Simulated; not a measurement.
# C2B4Li4, a composed functional: a self-consistent calculation at fixed positions

Program: an electronic-structure code (development build), plane waves with its own PAW datasets. The cell is disordered. It was generated, and needn't be a real material.

## Input

Lengths are in Å, energies in eV and positions fractional. Keys for the starting density, mixing and convergence are left out.

```yaml
crystal:
  lattice:
    - [4.953946, -0.229449, -0.231955]
    - [-0.8275, 4.60588, -0.156271]
    - [0.921623, 0.338607, 5.635631]
  atoms:
    - { symbol: C, position: [0.189928, 0.199306, 0.934131] }
    - { symbol: C, position: [0.113205, 0.982855, 0.291631] }
    - { symbol: B, position: [0.604375, 0.381535, 0.948766] }
    - { symbol: B, position: [0.470742, 0.836333, 0.321138] }
    - { symbol: B, position: [0.758609, 0.643566, 0.60715] }
    - { symbol: B, position: [0.80083, 0.949988, 0.046638] }
    - { symbol: Li, position: [0.295989, 0.375852, 0.535904] }
    - { symbol: Li, position: [0.957739, 0.48094, 0.213365] }
    - { symbol: Li, position: [0.739411, 0.138816, 0.595358] }
    - { symbol: Li, position: [0.36309, 0.766759, 0.890239] }
kpoints:
  mp_grid: { grid: [4, 4, 3], shift: [0.0, 0.0, 0.0] }
magnetization:
  spin_polarized: false
scf:
  occupations: { method: fermi_dirac }
  lower_state_search: "off"
hamiltonian:
  pseudopotentials: { kind: paw }
  xc: { exchange: r2scan, correlation: pbe }
basis:
  ecutwfc: 500
```

## Result

- Free energy: -1935.9246 eV per cell, -193.5925 eV per atom (its zero depends on the PAW datasets)
- Energy extrapolated to zero smearing: -1935.8773 eV per cell
- Valence electrons: 32
- k-points at the start of the run: 26
- Spin: not polarised

Electrons near each atom are the smooth valence density's integral over a sphere (radii in Å: C 1.06, B 1.15, Li 1.40). The spheres may overlap, only waves up to 11 Å⁻¹ are summed, and the values aren't ionic charges.

| Atom | Electrons |
|---|---|
| C 1 | 3.30 |
| C 2 | 3.24 |
| B 3 | 2.20 |
| B 4 | 2.22 |
| B 5 | 2.17 |
| B 6 | 2.21 |
| Li 7 | 2.69 |
| Li 8 | 2.76 |
| Li 9 | 2.83 |
| Li 10 | 2.73 |

Long-wave Fourier components of the smooth valence density, as its integral over the cell times exp(-iG·r), in electrons:

| h k l | d, Å | Re | Im |
|---|---|---|---|
| 0 0 1 | 5.683 | 1.87 | -1.40 |
| 1 0 0 | 4.811 | 0.52 | -1.04 |
| 0 1 0 | 4.566 | 2.17 | -1.38 |
| 1 0 1 | 3.898 | -0.88 | -5.18 |
| 1 -1 0 | 3.752 | 2.59 | 1.06 |
| 0 1 1 | 3.599 | 2.85 | -2.43 |
| 0 1 -1 | 3.522 | -1.13 | 1.38 |
| 1 0 -1 | 3.481 | 1.33 | 2.06 |
| 1 -1 1 | 3.239 | -1.00 | 0.73 |
| 1 -1 -1 | 3.034 | 1.51 | -1.34 |
| 1 1 0 | 2.997 | -0.20 | -2.62 |
| 0 0 2 | 2.842 | 1.98 | 1.06 |
| 1 1 1 | 2.750 | -1.38 | -1.66 |
| 1 0 2 | 2.579 | 2.71 | -1.62 |

This state isn't known to be the ground state.
